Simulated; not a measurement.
# Cu2ZnSnS4, PBE +U: a self-consistent calculation at fixed positions

Program: an electronic-structure code (development build), plane waves with its own PAW datasets. The cell matches entry 4328658 of the Crystallography Open Database, at 0.994 times its volume per atom.

## Input

Lengths are in Å, energies in eV and positions fractional. Keys for the starting density, mixing and convergence are left out.

```yaml
crystal:
  lattice:
    - [0.0, 5.423355, 0.0]
    - [5.423355, 0.0, 0.0]
    - [2.711678, 2.711678, -5.413974]
  atoms:
    - { symbol: Cu, position: [0.0, 0.0, 0.0] }
    - { symbol: Cu, position: [0.75, 0.25, 0.5] }
    - { symbol: Zn, position: [0.25, 0.75, 0.5] }
    - { symbol: Sn, position: [0.5, 0.5, 0.0] }
    - { symbol: S, position: [0.37161, 0.88441, 0.74358] }
    - { symbol: S, position: [0.11559, 0.11519, 0.25642] }
    - { symbol: S, position: [0.88481, 0.37201, 0.74358] }
    - { symbol: S, position: [0.62799, 0.62839, 0.25642] }
kpoints:
  mp_grid: { grid: [4, 4, 4], shift: [0.0, 0.0, 0.0] }
magnetization:
  spin_polarized: true
scf:
  occupations: { method: fermi_dirac }
hamiltonian:
  pseudopotentials: { kind: paw }
  xc: pbe
  hubbard:
    projectors: all-electron-ortho-atomic
    sites:
      - { species: Cu, l: d, u_eff: 5.41 }
      - { species: S, l: p, u_eff: 0.0 }
    v: [{ species: [Cu, S], l: [d, p], v: 1.17, r_cut: 2.793 }]
basis:
  ecutwfc: 420
```

## Result

- Free energy: -26204.6672 eV per cell, -3275.5834 eV per atom (its zero depends on the PAW datasets)
- Energy extrapolated to zero smearing: -26204.6668 eV per cell
- Valence electrons: 88
- k-points at the start of the run: 14
- Spin: collinear, with every site's spin moment under 0.01 μB

Electrons near each atom are the smooth valence density's integral over a sphere (radii in Å: Cu 1.40, Zn 1.40, Sn 1.40, S 1.32). The spheres may overlap, only waves up to 11 Å⁻¹ are summed, and the values aren't ionic charges.

| Atom | Electrons |
|---|---|
| Cu 1 | 18.72 |
| Cu 2 | 18.73 |
| Zn 3 | 11.50 |
| Sn 4 | 12.39 |
| S 5 | 5.46 |
| S 6 | 5.46 |
| S 7 | 5.46 |
| S 8 | 5.46 |

Long-wave Fourier components of the smooth valence density, as its integral over the cell times exp(-iG·r), in electrons:

| h k l | d, Å | Re | Im |
|---|---|---|---|
| 0 0 1 | 5.414 | 0.14 | 0.00 |
| 0 1 0 | 4.849 | 6.62 | -6.79 |
| 0 1 1 | 4.849 | 6.62 | 6.79 |
| 1 0 0 | 4.849 | 6.62 | 6.79 |
| 1 0 1 | 4.849 | 6.62 | -6.79 |
| 1 1 1 | 3.835 | 0.17 | 0.00 |
| 1 -1 0 | 3.835 | 0.17 | 0.00 |
| 1 1 2 | 3.129 | 46.7 | 11.3 |
| 1 1 0 | 3.129 | 46.7 | -11.3 |
| 1 -1 1 | 3.129 | 46.7 | -11.3 |
| 1 -1 -1 | 3.129 | 46.7 | 11.3 |
| 0 1 2 | 3.005 | 6.31 | -6.25 |
| 0 1 -1 | 3.005 | 6.31 | 6.25 |
| 1 0 2 | 3.005 | 6.31 | 6.25 |

This state isn't known to be the ground state.
